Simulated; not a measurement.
# F6CdPtH, PBE: a self-consistent calculation at fixed positions

Program: an electronic-structure code (development build), plane waves with its own PAW datasets. The cell is a crystal's, with a point defect. It was generated, and needn't be a real material.

## Input

Lengths are in Å, energies in eV and positions fractional. Keys for the starting density, mixing and convergence are left out.

```yaml
crystal:
  lattice:
    - [5.269988, 0.00064, -0.002595]
    - [-2.634439, 4.543645, 0.009292]
    - [-2.63728, 1.523126, 5.019954]
  atoms:
    - { symbol: F, position: [0.212353, 0.070615, 0.763547] }
    - { symbol: F, position: [0.918964, 0.374999, 0.78831] }
    - { symbol: F, position: [0.614429, 0.759406, 0.793155] }
    - { symbol: F, position: [0.753147, 0.912329, 0.210072] }
    - { symbol: F, position: [0.105425, 0.64179, 0.225363] }
    - { symbol: F, position: [0.348306, 0.229622, 0.218387] }
    - { symbol: Cd, position: [0.502309, 0.509384, 0.516303] }
    - { symbol: Pt, position: [0.020413, 0.97501, 0.010066] }
    - { symbol: H, position: [0.20867, 0.769316, 0.565752] }
kpoints:
  mp_grid: { grid: [4, 4, 4], shift: [0.5, 0.0, 0.5] }
magnetization:
  spin_polarized: false
scf:
  occupations: { method: fermi_dirac }
  lower_state_search: "off"
hamiltonian:
  pseudopotentials: { kind: paw }
  xc: pbe
basis:
  ecutwfc: 420
```

## Result

- Free energy: -25636.2177 eV per cell, -2848.4686 eV per atom (its zero depends on the PAW datasets)
- Energy extrapolated to zero smearing: -25636.1574 eV per cell
- Valence electrons: 81
- k-points at the start of the run: 32
- Spin: not polarised

Electrons near each atom are the smooth valence density's integral over a sphere (radii in Å: F 0.96, Cd 1.40, Pt 1.40, H 0.66). The spheres may overlap, only waves up to 11 Å⁻¹ are summed, and the values aren't ionic charges.

| Atom | Electrons |
|---|---|
| F 1 | 6.74 |
| F 2 | 6.64 |
| F 3 | 6.69 |
| F 4 | 6.66 |
| F 5 | 6.83 |
| F 6 | 6.73 |
| Cd 7 | 18.49 |
| Pt 8 | 17.84 |
| H 9 | 0.42 |

Long-wave Fourier components of the smooth valence density, as its integral over the cell times exp(-iG·r), in electrons:

| h k l | d, Å | Re | Im |
|---|---|---|---|
| 0 0 1 | 5.016 | 4.66 | 1.09 |
| 1 -1 -1 | 4.366 | 0.60 | -3.19 |
| 1 0 0 | 4.365 | 1.20 | -3.75 |
| 0 1 0 | 4.346 | 1.23 | 4.81 |
| 1 0 -1 | 3.898 | 31.3 | 1.48 |
| 0 1 1 | 3.896 | 30.6 | -1.58 |
| 1 -1 0 | 3.894 | 30.4 | -1.76 |
| 1 -1 -2 | 2.905 | 21.6 | 2.34 |
| 1 0 1 | 2.903 | 20.3 | -1.23 |
| 0 1 -1 | 2.893 | 21.1 | 3.26 |
| 2 -1 -1 | 2.635 | 6.06 | -2.72 |
| 1 1 0 | 2.627 | 9.02 | -2.18 |
| 1 -2 -1 | 2.626 | 6.43 | -1.90 |
| 0 1 2 | 2.513 | -5.11 | 1.25 |

This state isn't known to be the ground state.
